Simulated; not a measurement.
# Nb2O4Na2, a composed functional: a self-consistent calculation at fixed positions

Program: an electronic-structure code (development build), plane waves with its own PAW datasets. The cell matches entry 1542166 of the Crystallography Open Database, at 0.998 times its volume per atom.

## Input

Lengths are in Å, energies in eV and positions fractional. Keys for the starting density, mixing and convergence are left out.

```yaml
crystal:
  lattice:
    - [2.95305877, 0.0, 0.0]
    - [-1.47652938, 2.55742884, 0.0]
    - [0.0, 0.0, 11.63934872]
  atoms:
    - { symbol: Nb, position: [0.6667, 0.3333, 0.25] }
    - { symbol: Nb, position: [0.3334, 0.6667, 0.75] }
    - { symbol: O, position: [0.3333, 0.6667, 0.1418] }
    - { symbol: O, position: [0.6666, 0.3333, 0.6418] }
    - { symbol: O, position: [0.3333, 0.6667, 0.3582] }
    - { symbol: O, position: [0.6667, 0.3334, 0.8582] }
    - { symbol: Na, position: [0.0, 0.0, 0.0] }
    - { symbol: Na, position: [0.0, 0.0, 0.5] }
kpoints:
  mp_grid: { grid: [7, 7, 2], shift: [0.0, 0.0, 0.0] }
magnetization:
  spin_polarized: false
scf:
  occupations: { method: fermi_dirac }
  lower_state_search: "off"
hamiltonian:
  pseudopotentials: { kind: paw }
  xc: { exchange: rpw86, correlation: lyp }
basis:
  ecutwfc: 420
```

## Result

- Free energy: -14477.5368 eV per cell, -1809.6921 eV per atom (its zero depends on the PAW datasets)
- Energy extrapolated to zero smearing: -14477.5367 eV per cell
- Valence electrons: 68
- k-points at the start of the run: 50
- Spin: not polarised

Electrons near each atom are the smooth valence density's integral over a sphere (radii in Å: Nb 1.40, O 0.95, Na 1.40). The spheres may overlap, only waves up to 11 Å⁻¹ are summed, and the values aren't ionic charges.

| Atom | Electrons |
|---|---|
| Nb 1 | 11.83 |
| Nb 2 | 11.83 |
| O 3 | 5.80 |
| O 4 | 5.80 |
| O 5 | 5.80 |
| O 6 | 5.80 |
| Na 7 | 8.53 |
| Na 8 | 8.53 |

Long-wave Fourier components of the smooth valence density, as its integral over the cell times exp(-iG·r), in electrons:

| h k l | d, Å | Re | Im |
|---|---|---|---|
| 0 0 2 | 5.820 | -9.81 | 0.00 |
| 0 0 4 | 2.910 | 10.2 | 0.00 |
| 0 1 0 | 2.557 | -1.08 | 0.00 |
| 1 0 0 | 2.557 | -1.08 | 0.00 |
| 1 -1 0 | 2.557 | -1.08 | 0.00 |
| 0 1 1 | 2.498 | 1.25 | 0.00 |
| 0 1 -1 | 2.498 | -1.25 | 0.00 |
| 1 0 1 | 2.498 | -1.25 | 0.00 |
| 1 0 -1 | 2.498 | 1.25 | 0.01 |
| 1 -1 1 | 2.498 | 1.25 | 0.01 |
| 1 -1 -1 | 2.498 | -1.25 | -0.01 |
| 0 1 2 | 2.341 | 18.1 | 0.00 |
| 0 1 -2 | 2.341 | 18.1 | 0.00 |
| 1 0 2 | 2.341 | 18.1 | 0.00 |

This state isn't known to be the ground state.
